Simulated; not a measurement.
# CoO3Ca2Ru2Hf2, LDA: a self-consistent calculation at fixed positions

Program: an electronic-structure code (development build), plane waves with its own PAW datasets. The cell is a stack of two films. It was generated, and needn't be a real material.

## Input

Lengths are in Å, energies in eV and positions fractional. Keys for the starting density, mixing and convergence are left out.

```yaml
crystal:
  lattice:
    - [3.218853, 0.049594, 0.00969]
    - [0.046255, -3.214496, 0.01635]
    - [0.052347, -0.086843, 17.675635]
  atoms:
    - { symbol: Co, position: [0.924282, 0.477296, 0.307456] }
    - { symbol: O, position: [0.379894, 0.939829, 0.316571] }
    - { symbol: O, position: [0.994926, 0.561209, 0.203811] }
    - { symbol: Ca, position: [0.45508, 0.010299, 0.175082] }
    - { symbol: Ca, position: [0.462488, 0.038288, 0.450056] }
    - { symbol: O, position: [0.989529, 0.526868, 0.415616] }
    - { symbol: Ru, position: [0.311851, 0.467761, 0.773175] }
    - { symbol: Ru, position: [0.314506, 0.431642, 0.953124] }
    - { symbol: Hf, position: [0.816212, 0.939463, 0.684552] }
    - { symbol: Hf, position: [0.794189, 0.923981, 0.863639] }
kpoints:
  mp_grid: { grid: [6, 6, 1], shift: [0.5, 0.5, 0.5] }
magnetization:
  spin_polarized: false
scf:
  occupations: { method: fermi_dirac, width: 0.0543 }
  lower_state_search: "off"
hamiltonian:
  pseudopotentials: { kind: paw }
  xc: lda
basis:
  ecutwfc: 420
```

## Result

- Free energy: -52746.0766 eV per cell, -5274.6077 eV per atom (its zero depends on the PAW datasets)
- Energy extrapolated to zero smearing: -52746.0292 eV per cell
- Valence electrons: 139
- k-points at the start of the run: 18
- Spin: not polarised

Electrons near each atom are the smooth valence density's integral over a sphere (radii in Å: Co 1.39, O 0.95, Ca 1.40, Ru 1.40, Hf 1.40). The spheres may overlap, only waves up to 11 Å⁻¹ are summed, and the values aren't ionic charges.

| Atom | Electrons |
|---|---|
| Co 1 | 16.82 |
| O 2 | 5.47 |
| O 3 | 5.69 |
| Ca 4 | 8.71 |
| Ca 5 | 8.65 |
| O 6 | 5.64 |
| Ru 7 | 15.36 |
| Ru 8 | 14.97 |
| Hf 9 | 24.01 |
| Hf 10 | 24.24 |

Long-wave Fourier components of the smooth valence density, as its integral over the cell times exp(-iG·r), in electrons:

| h k l | d, Å | Re | Im |
|---|---|---|---|
| 0 0 1 | 17.675 | 7.24 | 21.4 |
| 0 0 2 | 8.837 | -38.3 | 34.1 |
| 0 0 3 | 5.892 | 7.08 | 4.61 |
| 0 0 4 | 4.419 | -5.88 | 23.8 |
| 0 0 5 | 3.535 | -19.9 | -6.34 |
| 1 0 0 | 3.219 | 10.4 | 15.3 |
| 0 1 0 | 3.215 | 7.77 | 9.43 |
| 1 0 1 | 3.170 | -21.6 | -8.06 |
| 0 1 1 | 3.168 | -11.6 | 21.7 |
| 1 0 -1 | 3.164 | 8.61 | -3.57 |
| 0 1 -1 | 3.157 | 4.35 | -22.8 |
| 0 1 2 | 3.031 | -2.15 | -20.9 |
| 1 0 2 | 3.030 | -13.7 | -10.4 |
| 1 0 -2 | 3.019 | -14.4 | -18.2 |

This state isn't known to be the ground state.
